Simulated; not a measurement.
# TmK3O8V2, a composed functional: a self-consistent calculation at fixed positions

Program: an electronic-structure code (development build), plane waves with its own PAW datasets. The cell is strained, with displaced atoms. It was generated, and needn't be a real material.

## Input

Lengths are in Å, energies in eV and positions fractional. Keys for the starting density, mixing and convergence are left out.

```yaml
crystal:
  lattice:
    - [5.75296765, -0.0267829, 0.21212542]
    - [-2.89967849, 4.98194847, 0.00691955]
    - [0.27431907, 0.16871082, 7.45705453]
  atoms:
    - { symbol: Tm, position: [0.00043258, 0.01232923, 0.49305952] }
    - { symbol: K, position: [0.65996811, 0.3331999, 0.70686609] }
    - { symbol: K, position: [0.3264904, 0.66160315, 0.30159568] }
    - { symbol: O, position: [0.65763547, 0.32723742, 0.04046113] }
    - { symbol: O, position: [0.32212045, 0.66283212, 0.97329331] }
    - { symbol: O, position: [0.18282917, 0.83865905, 0.68509269] }
    - { symbol: O, position: [0.17839938, 0.34813662, 0.67235021] }
    - { symbol: O, position: [0.65837707, 0.82600895, 0.66713703] }
    - { symbol: O, position: [0.83298027, 0.17953481, 0.32998176] }
    - { symbol: O, position: [0.36782067, 0.18559392, 0.32760534] }
    - { symbol: O, position: [0.82608783, 0.6544784, 0.33013268] }
    - { symbol: V, position: [0.65523959, 0.32120952, 0.2542805] }
    - { symbol: V, position: [0.32943972, 0.66785804, 0.74994975] }
    - { symbol: K, position: [0.01506019, 0.00457275, 0.00554068] }
kpoints:
  mp_grid: { grid: [4, 4, 3], shift: [0.0, 0.0, 0.0] }
magnetization:
  spin_polarized: false
scf:
  occupations: { method: methfessel_paxton, width: 0.0423 }
  lower_state_search: standard
hamiltonian:
  pseudopotentials: { kind: paw }
  xc: { exchange: r2scan, correlation: pbe }
basis:
  ecutwfc: 500
```

## Result

- Free energy: -27944.7274 eV per cell, -1996.0520 eV per atom (its zero depends on the PAW datasets)
- Energy extrapolated to zero smearing: -27944.7265 eV per cell
- Valence electrons: 124
- k-points at the start of the run: 26
- Spin: not polarised

Electrons near each atom are the smooth valence density's integral over a sphere (radii in Å: Tm 1.40, K 1.40, O 0.95, V 1.40). The spheres may overlap, only waves up to 11 Å⁻¹ are summed, and the values aren't ionic charges.

| Atom | Electrons |
|---|---|
| Tm 1 | 21.20 |
| K 2 | 7.89 |
| K 3 | 7.90 |
| O 4 | 5.83 |
| O 5 | 5.75 |
| O 6 | 5.81 |
| O 7 | 5.81 |
| O 8 | 5.86 |
| O 9 | 5.84 |
| O 10 | 6.14 |
| O 11 | 5.77 |
| V 12 | 16.17 |
| V 13 | 15.19 |
| K 14 | 7.81 |

Long-wave Fourier components of the smooth valence density, as its integral over the cell times exp(-iG·r), in electrons:

| h k l | d, Å | Re | Im |
|---|---|---|---|
| 0 0 1 | 7.436 | -23.0 | -1.35 |
| 1 -1 0 | 4.996 | 6.95 | 0.20 |
| 0 1 0 | 4.965 | 7.47 | -2.68 |
| 1 0 0 | 4.945 | 6.18 | -1.53 |
| 1 0 1 | 4.292 | 1.41 | -1.81 |
| 1 -1 1 | 4.228 | -34.0 | -2.71 |
| 0 1 1 | 4.219 | -34.4 | 0.98 |
| 1 -1 -1 | 4.070 | -0.72 | -1.72 |
| 0 1 -1 | 4.044 | 1.48 | 1.98 |
| 1 0 -1 | 3.962 | -33.4 | -1.37 |
| 0 0 2 | 3.718 | -13.0 | 1.81 |
| 1 0 2 | 3.103 | 28.7 | 1.70 |
| 0 1 2 | 3.044 | 25.9 | -0.33 |
| 1 -1 2 | 3.043 | 27.3 | 2.28 |

This state isn't known to be the ground state.
